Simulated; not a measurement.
# Ba2Cd6Ni2, PBEsol: a self-consistent calculation at fixed positions

Program: an electronic-structure code (development build), plane waves with its own PAW datasets. The cell is a known structure type with other elements put in, at an estimated volume. It was generated, and needn't be a real material.

## Input

Lengths are in Å, energies in eV and positions fractional. Keys for the starting density, mixing and convergence are left out.

```yaml
crystal:
  lattice:
    - [6.80486, 0.0, 0.0]
    - [-3.40243, 5.893183, 0.0]
    - [0.0, 0.0, 5.810294]
  atoms:
    - { symbol: Ba, position: [0.3333, 0.6667, 0.25] }
    - { symbol: Ba, position: [0.6666, 0.3333, 0.75] }
    - { symbol: Cd, position: [0.15, 0.85, 0.725] }
    - { symbol: Cd, position: [0.3, 0.15, 0.225] }
    - { symbol: Cd, position: [0.15, 0.3, 0.725] }
    - { symbol: Cd, position: [0.85, 0.15, 0.225] }
    - { symbol: Cd, position: [0.7, 0.85, 0.725] }
    - { symbol: Cd, position: [0.85, 0.7, 0.225] }
    - { symbol: Ni, position: [0.0, 0.0, 0.0275] }
    - { symbol: Ni, position: [0.0, 0.0, 0.5275] }
kpoints:
  mp_grid: { grid: [3, 3, 3], shift: [0.0, 0.0, 0.5] }
magnetization:
  spin_polarized: false
scf:
  occupations: { method: gaussian, width: 0.0179 }
  lower_state_search: "off"
hamiltonian:
  pseudopotentials: { kind: paw }
  xc: pbesol
basis:
  ecutwfc: 420
```

## Result

- Free energy: -72434.5312 eV per cell, -7243.4531 eV per atom (its zero depends on the PAW datasets)
- Energy extrapolated to zero smearing: -72434.5312 eV per cell
- Valence electrons: 176
- k-points at the start of the run: 10
- Spin: not polarised

Electrons near each atom are the smooth valence density's integral over a sphere (radii in Å: Ba 1.40, Cd 1.40, Ni 1.38). The spheres may overlap, only waves up to 11 Å⁻¹ are summed, and the values aren't ionic charges.

| Atom | Electrons |
|---|---|
| Ba 1 | 7.40 |
| Ba 2 | 7.40 |
| Cd 3 | 19.14 |
| Cd 4 | 19.14 |
| Cd 5 | 19.14 |
| Cd 6 | 19.14 |
| Cd 7 | 19.14 |
| Cd 8 | 19.14 |
| Ni 9 | 18.92 |
| Ni 10 | 18.92 |

Long-wave Fourier components of the smooth valence density, as its integral over the cell times exp(-iG·r), in electrons:

| h k l | d, Å | Re | Im |
|---|---|---|---|
| 0 1 0 | 5.893 | 56.9 | 0.00 |
| 1 0 0 | 5.893 | 56.9 | 0.00 |
| 1 -1 0 | 5.893 | 56.9 | 0.00 |
| 0 1 1 | 4.138 | -11.8 | -3.35 |
| 0 1 -1 | 4.138 | 11.8 | -3.35 |
| 1 0 1 | 4.138 | 11.8 | 3.35 |
| 1 0 -1 | 4.138 | -11.8 | 3.36 |
| 1 -1 1 | 4.138 | -11.8 | -3.35 |
| 1 -1 -1 | 4.138 | 11.8 | -3.36 |
| 1 1 0 | 3.402 | 11.1 | 0.00 |
| 1 -2 0 | 3.402 | 11.1 | 0.00 |
| 2 -1 0 | 3.402 | 11.1 | 0.01 |
| 0 2 0 | 2.947 | -14.2 | 0.00 |
| 2 0 0 | 2.947 | -14.2 | 0.00 |

This state isn't known to be the ground state.
